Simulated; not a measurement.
# Fe4Sb4, a composed functional: a self-consistent calculation at fixed positions

Program: an electronic-structure code (development build), plane waves with its own PAW datasets. The cell is a known structure type with other elements put in, at an estimated volume. It was generated, and needn't be a real material.

## Input

Lengths are in Å, energies in eV and positions fractional. Keys for the starting density, mixing and convergence are left out.

```yaml
crystal:
  lattice:
    - [5.856891, 0.0, 0.0]
    - [0.0, 6.53247, 0.0]
    - [0.0, 0.0, 3.495187]
  atoms:
    - { symbol: Fe, position: [0.002, 0.2004, 0.25] }
    - { symbol: Fe, position: [0.998, 0.7996, 0.75] }
    - { symbol: Fe, position: [0.498, 0.7004, 0.75] }
    - { symbol: Fe, position: [0.502, 0.2996, 0.25] }
    - { symbol: Sb, position: [0.1912, 0.5684, 0.296] }
    - { symbol: Sb, position: [0.8088, 0.4316, 0.796] }
    - { symbol: Sb, position: [0.3088, 0.0684, 0.796] }
    - { symbol: Sb, position: [0.6912, 0.9316, 0.296] }
kpoints:
  mp_grid: { grid: [3, 3, 5], shift: [0.0, 0.5, 0.5] }
magnetization:
  spin_polarized: false
scf:
  occupations: { method: fermi_dirac }
  lower_state_search: "off"
hamiltonian:
  pseudopotentials: { kind: paw }
  xc: { exchange: r2scan, correlation: pbesol }
basis:
  ecutwfc: 500
```

## Result

- Free energy: -43989.3769 eV per cell, -5498.6721 eV per atom (its zero depends on the PAW datasets)
- Energy extrapolated to zero smearing: -43989.2469 eV per cell
- Valence electrons: 124
- k-points at the start of the run: 12
- Spin: not polarised

Electrons near each atom are the smooth valence density's integral over a sphere (radii in Å: Fe 1.40, Sb 1.40). The spheres may overlap, only waves up to 11 Å⁻¹ are summed, and the values aren't ionic charges.

| Atom | Electrons |
|---|---|
| Fe 1 | 15.93 |
| Fe 2 | 15.93 |
| Fe 3 | 15.93 |
| Fe 4 | 15.93 |
| Sb 5 | 13.39 |
| Sb 6 | 13.39 |
| Sb 7 | 13.39 |
| Sb 8 | 13.39 |

Long-wave Fourier components of the smooth valence density, as its integral over the cell times exp(-iG·r), in electrons:

| h k l | d, Å | Re | Im |
|---|---|---|---|
| 1 1 0 | 4.361 | 1.73 | 0.00 |
| 1 -1 0 | 4.361 | 1.73 | 0.00 |
| 0 2 0 | 3.266 | -14.5 | 0.00 |
| 0 1 1 | 3.082 | -30.1 | -4.40 |
| 0 1 -1 | 3.082 | 30.1 | -4.40 |
| 2 0 0 | 2.928 | 19.7 | 0.00 |
| 1 2 0 | 2.853 | -24.3 | 0.00 |
| 1 -2 0 | 2.853 | 24.3 | 0.00 |
| 1 1 1 | 2.727 | 26.4 | -7.91 |
| 1 1 -1 | 2.727 | -26.4 | -7.91 |
| 1 -1 1 | 2.727 | 26.4 | -7.91 |
| 1 -1 -1 | 2.727 | -26.4 | -7.91 |
| 2 1 0 | 2.672 | 8.07 | 0.00 |
| 2 -1 0 | 2.672 | -8.07 | 0.00 |

This state isn't known to be the ground state.
